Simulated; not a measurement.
# Al2Cu2Ge2O2, PBE +U: a self-consistent calculation at fixed positions

Program: an electronic-structure code (development build), plane waves with its own PAW datasets. The cell is a known structure type with other elements put in, at an estimated volume. It was generated, and needn't be a real material.

## Input

Lengths are in Å, energies in eV and positions fractional. Keys for the starting density, mixing and convergence are left out.

```yaml
crystal:
  lattice:
    - [3.607923, 0.0, 0.0]
    - [0.0, 3.607923, 0.0]
    - [0.0, 0.0, 7.847235]
  atoms:
    - { symbol: Al, position: [0.25, 0.25, 0.66522] }
    - { symbol: Al, position: [0.75, 0.75, 0.33478] }
    - { symbol: Cu, position: [0.75, 0.25, 0.0] }
    - { symbol: Cu, position: [0.25, 0.75, 0.0] }
    - { symbol: Ge, position: [0.25, 0.25, 0.1782] }
    - { symbol: Ge, position: [0.75, 0.75, 0.8218] }
    - { symbol: O, position: [0.75, 0.25, 0.5] }
    - { symbol: O, position: [0.25, 0.75, 0.5] }
kpoints:
  mp_grid: { grid: [5, 5, 3], shift: [0.0, 0.0, 0.0] }
magnetization:
  spin_polarized: true
scf:
  occupations: { method: fermi_dirac }
hamiltonian:
  pseudopotentials: { kind: paw }
  xc: pbe
  hubbard:
    projectors: all-electron-ortho-atomic
    sites: [{ species: Cu, l: d, u_eff: 4.96 }]
    double_counting: amf
basis:
  ecutwfc: 420
```

## Result

- Free energy: -24047.3721 eV per cell, -3005.9215 eV per atom (its zero depends on the PAW datasets)
- Energy extrapolated to zero smearing: -24047.3197 eV per cell
- Valence electrons: 84
- k-points at the start of the run: 12
- Spin: collinear, with every site's spin moment under 0.01 μB

Electrons near each atom are the smooth valence density's integral over a sphere (radii in Å: Al 1.40, Cu 1.40, Ge 1.40, O 0.95). The spheres may overlap, only waves up to 11 Å⁻¹ are summed, and the values aren't ionic charges.

| Atom | Electrons |
|---|---|
| Al 1 | 1.96 |
| Al 2 | 1.96 |
| Cu 3 | 19.26 |
| Cu 4 | 19.26 |
| Ge 5 | 13.37 |
| Ge 6 | 13.37 |
| O 7 | 5.57 |
| O 8 | 5.57 |

Long-wave Fourier components of the smooth valence density, as its integral over the cell times exp(-iG·r), in electrons:

| h k l | d, Å | Re | Im |
|---|---|---|---|
| 0 0 1 | 7.847 | 33.7 | 0.00 |
| 0 0 2 | 3.924 | 27.8 | 0.00 |
| 0 1 1 | 3.278 | -17.2 | 0.00 |
| 0 1 -1 | 3.278 | 17.2 | 0.00 |
| 1 0 1 | 3.278 | -17.2 | 0.00 |
| 1 0 -1 | 3.278 | 17.2 | 0.00 |
| 0 1 2 | 2.656 | -14.4 | 0.00 |
| 0 1 -2 | 2.656 | 14.4 | 0.00 |
| 1 0 2 | 2.656 | -14.4 | 0.00 |
| 1 0 -2 | 2.656 | 14.4 | 0.00 |
| 0 0 3 | 2.616 | 1.81 | 0.00 |
| 1 1 0 | 2.551 | 17.0 | 0.00 |
| 1 -1 0 | 2.551 | -17.0 | 0.00 |
| 1 1 1 | 2.426 | 11.1 | 0.00 |

This state isn't known to be the ground state.
